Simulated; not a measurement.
# KAgPS4, PBE: a self-consistent calculation at fixed positions

Program: an electronic-structure code (development build), plane waves with its own PAW datasets. The cell is a crystal's, with a point defect. It was generated, and needn't be a real material.

## Input

Lengths are in Å, energies in eV and positions fractional. Keys for the starting density, mixing and convergence are left out.

```yaml
crystal:
  lattice:
    - [-3.370268, 3.253396, 4.096412]
    - [3.333131, -3.28519, 4.092064]
    - [3.381853, 3.296775, -4.122282]
  atoms:
    - { symbol: K, position: [0.489082, 0.514928, 0.999112] }
    - { symbol: Ag, position: [0.768861, 0.245815, 0.530925] }
    - { symbol: P, position: [0.987838, 0.99167, 0.964944] }
    - { symbol: S, position: [0.306428, 0.308758, 0.361714] }
    - { symbol: S, position: [0.684324, 0.029241, 0.988185] }
    - { symbol: S, position: [0.954688, 0.960247, 0.629017] }
    - { symbol: S, position: [0.070445, 0.712011, 0.02892] }
kpoints:
  mp_grid: { grid: [4, 4, 4], shift: [0.0, 0.5, 0.5] }
magnetization:
  spin_polarized: false
scf:
  occupations: { method: fermi_dirac }
hamiltonian:
  pseudopotentials: { kind: paw }
  xc: pbe
total_charge: -2
basis:
  ecutwfc: 420
```

## Result

- Free energy: -13483.0223 eV per cell, -1926.1460 eV per atom (its zero depends on the PAW datasets)
- Energy extrapolated to zero smearing: -13482.9540 eV per cell
- Valence electrons: 59
- k-points at the start of the run: 32
- Spin: not polarised

Electrons near each atom are the smooth valence density's integral over a sphere (radii in Å: K 1.40, Ag 1.40, P 1.39, S 1.32). The spheres may overlap, only waves up to 11 Å⁻¹ are summed, and the values aren't ionic charges.

| Atom | Electrons |
|---|---|
| K 1 | 7.89 |
| Ag 2 | 18.13 |
| P 3 | 5.96 |
| S 4 | 5.50 |
| S 5 | 5.59 |
| S 6 | 5.74 |
| S 7 | 5.58 |

Long-wave Fourier components of the smooth valence density, as its integral over the cell times exp(-iG·r), in electrons:

| h k l | d, Å | Re | Im |
|---|---|---|---|
| 1 0 -1 | 5.215 | 2.84 | -16.6 |
| 0 1 0 | 5.169 | 3.08 | -15.0 |
| 0 1 -1 | 5.134 | -2.45 | 16.6 |
| 1 0 0 | 5.095 | 3.41 | 15.1 |
| 0 0 1 | 4.697 | -3.01 | 3.12 |
| 1 -1 0 | 4.681 | -2.48 | 3.92 |
| 1 1 -1 | 4.094 | -7.48 | -1.87 |
| 1 -1 -1 | 3.357 | 13.9 | 1.16 |
| 1 -1 1 | 3.275 | 11.6 | -2.92 |
| 1 1 -2 | 3.104 | 19.2 | 12.7 |
| 2 0 -1 | 3.083 | 19.2 | -9.19 |
| 0 2 -1 | 3.080 | 18.7 | -6.37 |
| 1 1 0 | 3.068 | 19.8 | 7.54 |
| 1 0 -2 | 2.821 | -7.74 | 16.4 |

This state isn't known to be the ground state.
